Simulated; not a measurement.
# Ho2Ge2O4H4, r2SCAN +U: a self-consistent calculation at fixed positions

Program: an electronic-structure code (development build), plane waves with its own PAW datasets. The cell is a known structure type with other elements put in, then strained and with its atoms displaced. It was generated, and needn't be a real material.

## Input

Lengths are in Å, energies in eV and positions fractional. Keys for the starting density, mixing and convergence are left out.

```yaml
crystal:
  lattice:
    - [6.047721, 0.003778, -0.046972]
    - [0.002203, 3.523942, 0.021569]
    - [-1.936049, 0.036482, 6.192923]
  atoms:
    - { symbol: Ho, position: [0.287668, 0.259231, 0.108014] }
    - { symbol: Ho, position: [0.712497, 0.753718, 0.885386] }
    - { symbol: Ge, position: [0.229352, 0.755835, 0.425065] }
    - { symbol: Ge, position: [0.766743, 0.261831, 0.567464] }
    - { symbol: O, position: [0.100408, 0.75059, 0.914703] }
    - { symbol: O, position: [0.899397, 0.248256, 0.091627] }
    - { symbol: H, position: [0.132584, 0.741412, 0.767073] }
    - { symbol: H, position: [0.871774, 0.24434, 0.23363] }
    - { symbol: O, position: [0.551535, 0.762663, 0.167774] }
    - { symbol: O, position: [0.446231, 0.255686, 0.831725] }
    - { symbol: H, position: [0.653185, 0.763004, 0.298869] }
    - { symbol: H, position: [0.336182, 0.249574, 0.703776] }
kpoints:
  mp_grid: { grid: [3, 5, 3], shift: [0.0, 0.5, 0.5] }
magnetization:
  spin_polarized: false
scf:
  occupations: { method: fermi_dirac }
hamiltonian:
  pseudopotentials: { kind: paw }
  xc: r2scan
  hubbard: { projectors: atomic, sites: [{ species: Ho, l: f, u_eff: 4.63 }] }
basis:
  ecutwfc: 500
```

## Result

- Free energy: -33601.9606 eV per cell, -2800.1634 eV per atom (its zero depends on the PAW datasets)
- Energy extrapolated to zero smearing: -33601.8768 eV per cell
- Valence electrons: 98
- k-points at the start of the run: 23
- Spin: not polarised

Electrons near each atom are the smooth valence density's integral over a sphere (radii in Å: Ho 1.40, Ge 1.40, O 0.95, H 0.66). The spheres may overlap, only waves up to 11 Å⁻¹ are summed, and the values aren't ionic charges.

| Atom | Electrons |
|---|---|
| Ho 1 | 19.03 |
| Ho 2 | 18.99 |
| Ge 3 | 12.71 |
| Ge 4 | 12.73 |
| O 5 | 5.90 |
| O 6 | 5.93 |
| H 7 | 0.91 |
| H 8 | 1.02 |
| O 9 | 6.01 |
| O 10 | 6.01 |
| H 11 | 1.32 |
| H 12 | 1.29 |

Eigenvalues of the Hubbard occupation matrices (for one spin):

- Ho 1 4f: 0.03 0.07 1.00 1.00 1.00 1.00 1.00
- Ho 2 4f: 0.02 0.08 1.00 1.00 1.00 1.00 1.00

Long-wave Fourier components of the smooth valence density, as its integral over the cell times exp(-iG·r), in electrons:

| h k l | d, Å | Re | Im |
|---|---|---|---|
| 0 0 1 | 6.177 | 20.3 | -0.14 |
| 1 0 0 | 5.758 | -6.87 | -0.06 |
| 1 0 -1 | 5.053 | 17.3 | -0.41 |
| 1 0 1 | 3.687 | -25.8 | -1.09 |
| 0 1 0 | 3.524 | -0.59 | 0.02 |
| 1 0 -2 | 3.153 | 12.1 | -0.58 |
| 0 0 2 | 3.089 | 14.3 | 0.58 |
| 0 1 1 | 3.077 | -5.97 | -0.40 |
| 0 1 -1 | 3.045 | 6.09 | 0.24 |
| 1 1 0 | 3.012 | -4.92 | 0.45 |
| 1 -1 0 | 2.999 | 4.66 | 0.06 |
| 2 0 -1 | 2.982 | -1.23 | 0.75 |
| 1 -1 -1 | 2.898 | 25.1 | 0.70 |
| 1 1 -1 | 2.883 | -25.9 | 2.56 |

This state isn't known to be the ground state.
